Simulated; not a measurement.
# OsF6Na, RPBE: a self-consistent calculation at fixed positions

Program: an electronic-structure code (development build), plane waves with its own PAW datasets. The cell is a known structure type with other elements put in, then strained and with its atoms displaced. It was generated, and needn't be a real material.

## Input

Lengths are in Å, energies in eV and positions fractional. Keys for the starting density, mixing and convergence are left out.

```yaml
crystal:
  lattice:
    - [4.711349, -0.127809, -0.060701]
    - [-0.715664, 4.691249, -0.075225]
    - [-0.630352, -0.733801, 4.577171]
  atoms:
    - { symbol: Os, position: [0.002667, 0.983179, 0.979452] }
    - { symbol: F, position: [0.708039, 0.79666, 0.114618] }
    - { symbol: F, position: [0.094225, 0.741516, 0.767003] }
    - { symbol: F, position: [0.800929, 0.108141, 0.700037] }
    - { symbol: F, position: [0.268003, 0.16335, 0.899083] }
    - { symbol: F, position: [0.91937, 0.287539, 0.199135] }
    - { symbol: F, position: [0.222254, 0.917499, 0.290194] }
    - { symbol: Na, position: [0.503536, 0.500942, 0.500281] }
kpoints:
  mp_grid: { grid: [4, 4, 4], shift: [0.0, 0.5, 0.0] }
magnetization:
  spin_polarized: true
  magnetic_field: -28.38
scf:
  occupations: { method: fermi_dirac, width: 0.0822 }
hamiltonian:
  pseudopotentials: { kind: paw }
  xc: rpbe
basis:
  ecutwfc: 420
```

## Result

- Free energy: -17739.3501 eV per cell, -2217.4188 eV per atom (its zero depends on the PAW datasets)
- Energy extrapolated to zero smearing: -17739.3492 eV per cell
- Valence electrons: 67
- k-points at the start of the run: 32
- Spin: collinear
- Total spin moment of the cell: about -3.0 μB

Electrons near each atom are the smooth valence density's integral over a sphere (radii in Å: Os 1.40, F 0.96, Na 1.40). The spheres may overlap, only waves up to 11 Å⁻¹ are summed, and the values aren't ionic charges. The spin moments are the program's own, from other spheres that don't overlap.

| Atom | Electrons | Spin moment, μB |
|---|---|---|
| Os 1 | 19.98 | -0.80 |
| F 2 | 6.90 | -0.13 |
| F 3 | 7.19 | -0.17 |
| F 4 | 6.90 | -0.10 |
| F 5 | 7.32 | -0.15 |
| F 6 | 6.88 | -0.09 |
| F 7 | 6.89 | -0.09 |
| Na 8 | 8.08 | 0.00 |

Long-wave Fourier components of the smooth valence density, as its integral over the cell times exp(-iG·r), in electrons:

| h k l | d, Å | Re | Im |
|---|---|---|---|
| 0 1 0 | 4.594 | 18.1 | 1.27 |
| 1 0 0 | 4.568 | 15.9 | -0.74 |
| 0 0 1 | 4.554 | 13.2 | 1.12 |
| 1 -1 0 | 3.629 | 15.3 | -2.17 |
| 0 1 -1 | 3.572 | 16.0 | -1.89 |
| 1 0 -1 | 3.549 | 14.5 | -3.03 |
| 0 1 1 | 2.977 | 17.3 | 2.51 |
| 1 0 1 | 2.976 | 17.0 | 1.96 |
| 1 1 0 | 2.953 | 17.2 | -3.37 |
| 1 -1 1 | 2.843 | 10.4 | -0.11 |
| 1 -1 -1 | 2.833 | 5.88 | -1.72 |
| 1 1 -1 | 2.785 | 7.11 | -5.74 |
| 0 2 0 | 2.297 | 0.92 | 0.83 |
| 2 0 0 | 2.284 | 0.12 | -0.95 |

This state isn't known to be the ground state.
